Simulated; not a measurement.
# Tl4Cd2Hf2Se8S, r2SCAN: a self-consistent calculation at fixed positions

Program: an electronic-structure code (development build), plane waves with its own PAW datasets. The cell is a crystal's, with a point defect. It was generated, and needn't be a real material.

## Input

Lengths are in Å, energies in eV and positions fractional. Keys for the starting density, mixing and convergence are left out.

```yaml
crystal:
  lattice:
    - [-0.254892, 8.39168, 7.194411]
    - [4.037051, -4.147735, 3.392273]
    - [4.012456, 4.007991, -3.526693]
  atoms:
    - { symbol: Tl, position: [0.244617, 0.749039, 0.256286] }
    - { symbol: Tl, position: [0.754758, 0.244293, 0.743009] }
    - { symbol: Tl, position: [0.994432, 0.489854, 0.487361] }
    - { symbol: Tl, position: [0.491253, 0.990795, 0.994488] }
    - { symbol: Cd, position: [0.255202, 0.251814, 0.751043] }
    - { symbol: Cd, position: [0.756104, 0.74127, 0.260441] }
    - { symbol: Hf, position: [0.003929, 0.006289, 0.004763] }
    - { symbol: Hf, position: [0.503012, 0.500322, 0.500461] }
    - { symbol: Se, position: [0.209773, 0.216566, 0.144306] }
    - { symbol: Se, position: [0.720593, 0.702237, 0.65338] }
    - { symbol: Se, position: [0.290009, 0.665395, 0.710291] }
    - { symbol: Se, position: [0.788129, 0.150903, 0.215609] }
    - { symbol: Se, position: [0.021026, 0.03247, 0.601014] }
    - { symbol: Se, position: [0.532446, 0.520754, 0.116005] }
    - { symbol: Se, position: [0.470653, 0.108658, 0.536954] }
    - { symbol: Se, position: [0.975959, 0.604647, 0.027158] }
    - { symbol: S, position: [0.259388, 0.457014, 0.439263] }
kpoints:
  mp_grid: { grid: [2, 3, 3], shift: [0.0, 0.5, 0.0] }
magnetization:
  spin_polarized: false
scf:
  occupations: { method: methfessel_paxton, width: 0.0212 }
  lower_state_search: "off"
hamiltonian:
  pseudopotentials: { kind: paw }
  xc: r2scan
total_charge: 1
basis:
  ecutwfc: 500
```

## Result

- Free energy: -138585.4763 eV per cell, -8152.0868 eV per atom (its zero depends on the PAW datasets)
- Energy extrapolated to zero smearing: -138585.4760 eV per cell
- Valence electrons: 277
- k-points at the start of the run: 10
- Spin: not polarised

Electrons near each atom are the smooth valence density's integral over a sphere (radii in Å: Tl 1.40, Cd 1.40, Hf 1.40, Se 1.40, S 1.32). The spheres may overlap, only waves up to 11 Å⁻¹ are summed, and the values aren't ionic charges.

| Atom | Electrons |
|---|---|
| Tl 1 | 11.20 |
| Tl 2 | 11.12 |
| Tl 3 | 11.15 |
| Tl 4 | 11.12 |
| Cd 5 | 18.57 |
| Cd 6 | 18.55 |
| Hf 7 | 23.63 |
| Hf 8 | 23.71 |
| Se 9 | 15.23 |
| Se 10 | 14.97 |
| Se 11 | 15.41 |
| Se 12 | 14.91 |
| Se 13 | 14.92 |
| Se 14 | 14.99 |
| Se 15 | 14.96 |
| Se 16 | 14.94 |
| S 17 | 5.93 |

Long-wave Fourier components of the smooth valence density, as its integral over the cell times exp(-iG·r), in electrons:

| h k l | d, Å | Re | Im |
|---|---|---|---|
| 1 0 0 | 10.906 | 1.68 | -5.00 |
| 0 0 1 | 6.407 | -7.05 | -2.82 |
| 0 1 0 | 6.390 | -6.20 | -3.26 |
| 1 -1 0 | 5.864 | 58.1 | 1.71 |
| 1 0 1 | 5.671 | 55.8 | -3.36 |
| 2 0 0 | 5.453 | 8.29 | 4.19 |
| 1 0 -1 | 5.389 | 14.4 | 1.89 |
| 0 1 -1 | 5.280 | 17.3 | -5.01 |
| 1 1 0 | 5.219 | 12.3 | 1.92 |
| 1 -1 1 | 5.077 | -0.44 | -5.63 |
| 1 1 -1 | 4.483 | -2.82 | -2.68 |
| 2 -1 0 | 4.450 | 5.26 | 4.15 |
| 2 0 1 | 4.278 | 0.89 | -3.87 |
| 2 -1 1 | 4.133 | 34.9 | -3.29 |

This state isn't known to be the ground state.
